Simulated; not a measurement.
# Ti7Yb, a composed functional: a self-consistent calculation at fixed positions

Program: an electronic-structure code (development build), plane waves with its own PAW datasets. The cell is a crystal's, with a point defect. It was generated, and needn't be a real material.

## Input

Lengths are in Å, energies in eV and positions fractional. Keys for the starting density, mixing and convergence are left out.

```yaml
crystal:
  lattice:
    - [4.642176, 2.81436, -0.10765]
    - [-2.880728, 5.257964, -0.155087]
    - [-0.023631, -0.154207, 4.772174]
  atoms:
    - { symbol: Ti, position: [0.160607, 0.243435, 0.246912] }
    - { symbol: Yb, position: [0.158184, 0.75121, 0.253269] }
    - { symbol: Ti, position: [0.658406, 0.002665, 0.244958] }
    - { symbol: Ti, position: [0.671135, 0.504596, 0.253636] }
    - { symbol: Ti, position: [0.330647, 0.510582, 0.757] }
    - { symbol: Ti, position: [0.345533, 0.00217, 0.759806] }
    - { symbol: Ti, position: [0.837515, 0.255575, 0.752125] }
    - { symbol: Ti, position: [0.835851, 0.750277, 0.748381] }
kpoints:
  mp_grid: { grid: [4, 3, 4], shift: [0.0, 0.5, 0.5] }
magnetization:
  spin_polarized: false
scf:
  occupations: { method: fermi_dirac }
  lower_state_search: "off"
hamiltonian:
  pseudopotentials: { kind: paw }
  xc:
    exchange: { pbe: { weight: 1.0, kappa: 0.633, mu: 0.2785 } }
    correlation: pbesol
basis:
  ecutwfc: 420
```

## Result

- Free energy: -31492.9669 eV per cell, -3936.6209 eV per atom (its zero depends on the PAW datasets)
- Energy extrapolated to zero smearing: -31492.7657 eV per cell
- Valence electrons: 108
- k-points at the start of the run: 24
- Spin: not polarised

Electrons near each atom are the smooth valence density's integral over a sphere (radii in Å: Ti 1.40, Yb 1.40). The spheres may overlap, only waves up to 11 Å⁻¹ are summed, and the values aren't ionic charges.

| Atom | Electrons |
|---|---|
| Ti 1 | 10.83 |
| Yb 2 | 22.36 |
| Ti 3 | 10.84 |
| Ti 4 | 10.83 |
| Ti 5 | 10.82 |
| Ti 6 | 10.84 |
| Ti 7 | 10.78 |
| Ti 8 | 10.85 |

Long-wave Fourier components of the smooth valence density, as its integral over the cell times exp(-iG·r), in electrons:

| h k l | d, Å | Re | Im |
|---|---|---|---|
| 0 1 0 | 5.984 | 0.28 | 11.7 |
| 1 0 0 | 5.420 | 6.36 | -8.62 |
| 0 0 1 | 4.765 | 0.92 | -10.6 |
| 1 1 0 | 4.104 | 7.49 | 4.69 |
| 1 -1 0 | 3.935 | -9.82 | -5.89 |
| 0 1 -1 | 3.822 | -8.97 | 0.02 |
| 1 0 -1 | 3.649 | 7.43 | 5.45 |
| 0 1 1 | 3.640 | 10.1 | -1.50 |
| 1 0 1 | 3.512 | -8.58 | -6.38 |
| 1 1 -1 | 3.212 | -5.19 | 7.76 |
| 1 -1 1 | 3.042 | -6.22 | 7.42 |
| 1 -1 -1 | 3.027 | 6.04 | -6.21 |
| 1 1 1 | 3.016 | 3.96 | -7.79 |
| 0 2 0 | 2.992 | -9.17 | -1.64 |

This state isn't known to be the ground state.
